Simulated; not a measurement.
# Nb5Pd4P4, PBE: a self-consistent calculation at fixed positions

Program: an electronic-structure code (development build), plane waves with its own PAW datasets. The cell is strained, with displaced atoms. It was generated, and needn't be a real material.

## Input

Lengths are in Å, energies in eV and positions fractional. Keys for the starting density, mixing and convergence are left out.

```yaml
crystal:
  lattice:
    - [-0.07515, -0.007322, 3.65403]
    - [5.084687, -5.188867, 1.730921]
    - [5.140014, 5.169044, -1.943856]
  atoms:
    - { symbol: Nb, position: [0.051896, 0.006236, 0.977894] }
    - { symbol: Nb, position: [0.405225, 0.958608, 0.679162] }
    - { symbol: Nb, position: [0.397903, 0.311244, 0.923469] }
    - { symbol: Nb, position: [0.514911, 0.078356, 0.318368] }
    - { symbol: Nb, position: [0.643241, 0.731464, 0.038286] }
    - { symbol: Pd, position: [0.052356, 0.329449, 0.526631] }
    - { symbol: Pd, position: [0.437472, 0.501806, 0.304043] }
    - { symbol: Pd, position: [0.865967, 0.741588, 0.487819] }
    - { symbol: Pd, position: [0.55392, 0.501174, 0.744] }
    - { symbol: P, position: [0.210423, 0.802519, 0.319307] }
    - { symbol: P, position: [0.024622, 0.706886, 0.805536] }
    - { symbol: P, position: [0.756408, 0.195086, 0.716576] }
    - { symbol: P, position: [0.94178, 0.305393, 0.162003] }
kpoints:
  mp_grid: { grid: [5, 3, 3], shift: [0.0, 0.0, 0.0] }
magnetization:
  spin_polarized: false
scf:
  occupations: { method: fermi_dirac }
  lower_state_search: "off"
hamiltonian:
  pseudopotentials: { kind: paw }
  xc: pbe
basis:
  ecutwfc: 420
```

## Result

- Free energy: -53680.4076 eV per cell, -4129.2621 eV per atom (its zero depends on the PAW datasets)
- Energy extrapolated to zero smearing: -53680.3129 eV per cell
- Valence electrons: 157
- k-points at the start of the run: 23
- Spin: not polarised

Electrons near each atom are the smooth valence density's integral over a sphere (radii in Å: Nb 1.40, Pd 1.40, P 1.39). The spheres may overlap, only waves up to 11 Å⁻¹ are summed, and the values aren't ionic charges.

| Atom | Electrons |
|---|---|
| Nb 1 | 11.86 |
| Nb 2 | 11.58 |
| Nb 3 | 11.92 |
| Nb 4 | 11.38 |
| Nb 5 | 11.54 |
| Pd 6 | 17.58 |
| Pd 7 | 17.62 |
| Pd 8 | 17.91 |
| Pd 9 | 18.01 |
| P 10 | 5.46 |
| P 11 | 5.35 |
| P 12 | 5.64 |
| P 13 | 5.12 |

Long-wave Fourier components of the smooth valence density, as its integral over the cell times exp(-iG·r), in electrons:

| h k l | d, Å | Re | Im |
|---|---|---|---|
| 0 1 0 | 7.286 | -14.7 | 0.24 |
| 0 0 1 | 7.257 | -15.1 | 7.19 |
| 0 1 -1 | 5.175 | 5.91 | -0.35 |
| 0 1 1 | 5.109 | 13.6 | -2.44 |
| 0 2 0 | 3.643 | 4.28 | 9.95 |
| 0 0 2 | 3.629 | 4.68 | 10.3 |
| 1 0 -1 | 3.485 | -9.20 | -3.08 |
| 1 1 -1 | 3.448 | 7.85 | -4.56 |
| 1 0 0 | 3.439 | -16.2 | 0.57 |
| 1 1 0 | 3.394 | -3.01 | -2.07 |
| 0 2 -1 | 3.273 | 13.9 | -7.93 |
| 0 1 -2 | 3.265 | 9.17 | 10.0 |
| 0 2 1 | 3.239 | -3.92 | -3.03 |
| 0 1 2 | 3.232 | 13.6 | 0.06 |

This state isn't known to be the ground state.
